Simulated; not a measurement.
# Ba2Cu2S5, r2SCAN +U: a self-consistent calculation at fixed positions

Program: an electronic-structure code (development build), plane waves with its own PAW datasets. The cell is a crystal's, with a point defect. It was generated, and needn't be a real material.

## Input

Lengths are in Å, energies in eV and positions fractional. Keys for the starting density, mixing and convergence are left out.

```yaml
crystal:
  lattice:
    - [-0.009447, 3.964981, 0.010893]
    - [6.54897, -1.998054, 0.005037]
    - [-2.619616, 1.966405, -8.074135]
  atoms:
    - { symbol: Ba, position: [0.193638, 0.655845, 0.318936] }
    - { symbol: Ba, position: [0.828471, 0.338226, 0.688807] }
    - { symbol: Cu, position: [0.555305, 0.801678, 0.690772] }
    - { symbol: Cu, position: [0.446923, 0.192998, 0.291428] }
    - { symbol: S, position: [0.171455, 0.978569, 0.681535] }
    - { symbol: S, position: [0.848036, 0.035963, 0.31744] }
    - { symbol: S, position: [0.39398, 0.702328, 0.953567] }
    - { symbol: S, position: [0.623346, 0.28485, 0.087612] }
    - { symbol: S, position: [0.502533, 0.494344, 0.497201] }
kpoints:
  mp_grid: { grid: [5, 3, 3], shift: [0.0, 0.0, 0.5] }
magnetization:
  spin_polarized: false
scf:
  occupations: { method: fermi_dirac }
  lower_state_search: "off"
hamiltonian:
  pseudopotentials: { kind: paw }
  xc: r2scan
  hubbard: { projectors: atomic, sites: [{ species: Cu, l: d, u_eff: 6.95 }] }
basis:
  ecutwfc: 500
```

## Result

- Free energy: -29726.0032 eV per cell, -3302.8892 eV per atom (its zero depends on the PAW datasets)
- Energy extrapolated to zero smearing: -29725.8508 eV per cell
- Valence electrons: 88
- k-points at the start of the run: 23
- Spin: not polarised

Electrons near each atom are the smooth valence density's integral over a sphere (radii in Å: Ba 1.40, Cu 1.40, S 1.32). The spheres may overlap, only waves up to 11 Å⁻¹ are summed, and the values aren't ionic charges.

| Atom | Electrons |
|---|---|
| Ba 1 | 7.43 |
| Ba 2 | 7.42 |
| Cu 3 | 18.78 |
| Cu 4 | 19.23 |
| S 5 | 5.34 |
| S 6 | 5.30 |
| S 7 | 5.04 |
| S 8 | 5.30 |
| S 9 | 5.63 |

Eigenvalues of the Hubbard occupation matrices (for one spin):

- Cu 3 3d: 0.96 0.98 0.98 0.99 0.99
- Cu 4 3d: 0.96 0.97 0.98 0.99 0.99

Long-wave Fourier components of the smooth valence density, as its integral over the cell times exp(-iG·r), in electrons:

| h k l | d, Å | Re | Im |
|---|---|---|---|
| 0 0 1 | 8.075 | -17.9 | -1.81 |
| 0 1 0 | 6.223 | 6.10 | -0.63 |
| 0 1 -1 | 5.888 | 23.9 | -0.97 |
| 0 1 1 | 4.324 | -27.4 | -1.51 |
| 0 0 2 | 4.038 | -29.2 | -3.82 |
| 0 1 -2 | 3.999 | -22.1 | 4.80 |
| 1 -1 1 | 3.760 | -28.9 | -0.25 |
| 1 0 0 | 3.756 | -31.0 | -0.01 |
| 1 -1 0 | 3.614 | -6.03 | 0.88 |
| 1 0 1 | 3.594 | -5.24 | 1.08 |
| 0 2 -1 | 3.262 | 24.0 | -1.46 |
| 1 0 -1 | 3.243 | 15.1 | -1.54 |
| 1 -1 2 | 3.234 | 14.2 | 2.92 |
| 0 2 0 | 3.111 | -22.6 | -1.52 |

This state isn't known to be the ground state.
